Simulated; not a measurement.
# Fe2B2GdRe2, a composed functional: a self-consistent calculation at fixed positions

Program: an electronic-structure code (development build), plane waves with its own PAW datasets. The cell is a stack of two films. It was generated, and needn't be a real material.

## Input

Lengths are in Å, energies in eV and positions fractional. Keys for the starting density, mixing and convergence are left out.

```yaml
crystal:
  lattice:
    - [4.295577, -0.153008, -0.052074]
    - [0.459757, -3.085869, -0.010766]
    - [-0.092499, 0.016164, 7.608878]
  atoms:
    - { symbol: Fe, position: [0.605075, 0.965296, 0.543887] }
    - { symbol: Fe, position: [0.113341, 0.474728, 0.559673] }
    - { symbol: B, position: [0.617654, 0.470493, 0.380143] }
    - { symbol: B, position: [0.603327, 0.450014, 0.081639] }
    - { symbol: Gd, position: [0.141945, 0.937035, 0.231866] }
    - { symbol: Re, position: [0.917864, 0.823429, 0.818645] }
    - { symbol: Re, position: [0.448036, 0.499228, 0.789506] }
kpoints:
  mp_grid: { grid: [4, 6, 3], shift: [0.0, 0.0, 0.0] }
magnetization:
  spin_polarized: false
scf:
  occupations: { method: fermi_dirac }
  lower_state_search: "off"
hamiltonian:
  pseudopotentials: { kind: paw }
  xc: { exchange: pbe, correlation: lyp }
basis:
  ecutwfc: 420
```

## Result

- Free energy: -40295.7359 eV per cell, -5756.5337 eV per atom (its zero depends on the PAW datasets)
- Energy extrapolated to zero smearing: -40295.3829 eV per cell
- Valence electrons: 86
- k-points at the start of the run: 38
- Spin: not polarised

Electrons near each atom are the smooth valence density's integral over a sphere (radii in Å: Fe 1.40, B 1.15, Gd 1.40, Re 1.40). The spheres may overlap, only waves up to 11 Å⁻¹ are summed, and the values aren't ionic charges.

| Atom | Electrons |
|---|---|
| Fe 1 | 16.49 |
| Fe 2 | 16.26 |
| B 3 | 2.82 |
| B 4 | 2.49 |
| Gd 5 | 16.01 |
| Re 6 | 14.09 |
| Re 7 | 14.27 |

Long-wave Fourier components of the smooth valence density, as its integral over the cell times exp(-iG·r), in electrons:

| h k l | d, Å | Re | Im |
|---|---|---|---|
| 0 0 1 | 7.607 | -17.4 | 15.8 |
| 1 0 0 | 4.225 | 3.87 | -6.42 |
| 0 0 2 | 3.804 | -6.30 | -5.46 |
| 1 0 -1 | 3.731 | 11.3 | 6.97 |
| 1 0 1 | 3.658 | -5.95 | -6.05 |
| 0 1 0 | 3.067 | 2.27 | 11.8 |
| 1 0 -2 | 2.860 | -0.91 | 9.33 |
| 0 1 -1 | 2.848 | 3.00 | 15.8 |
| 0 1 1 | 2.842 | -2.67 | -10.8 |
| 1 0 2 | 2.795 | -10.9 | 6.98 |
| 1 1 0 | 2.730 | -1.85 | 14.6 |
| 1 1 -1 | 2.584 | 36.5 | 2.58 |
| 1 1 1 | 2.555 | 3.37 | -15.3 |
| 0 0 3 | 2.536 | -24.6 | 16.6 |

This state isn't known to be the ground state.
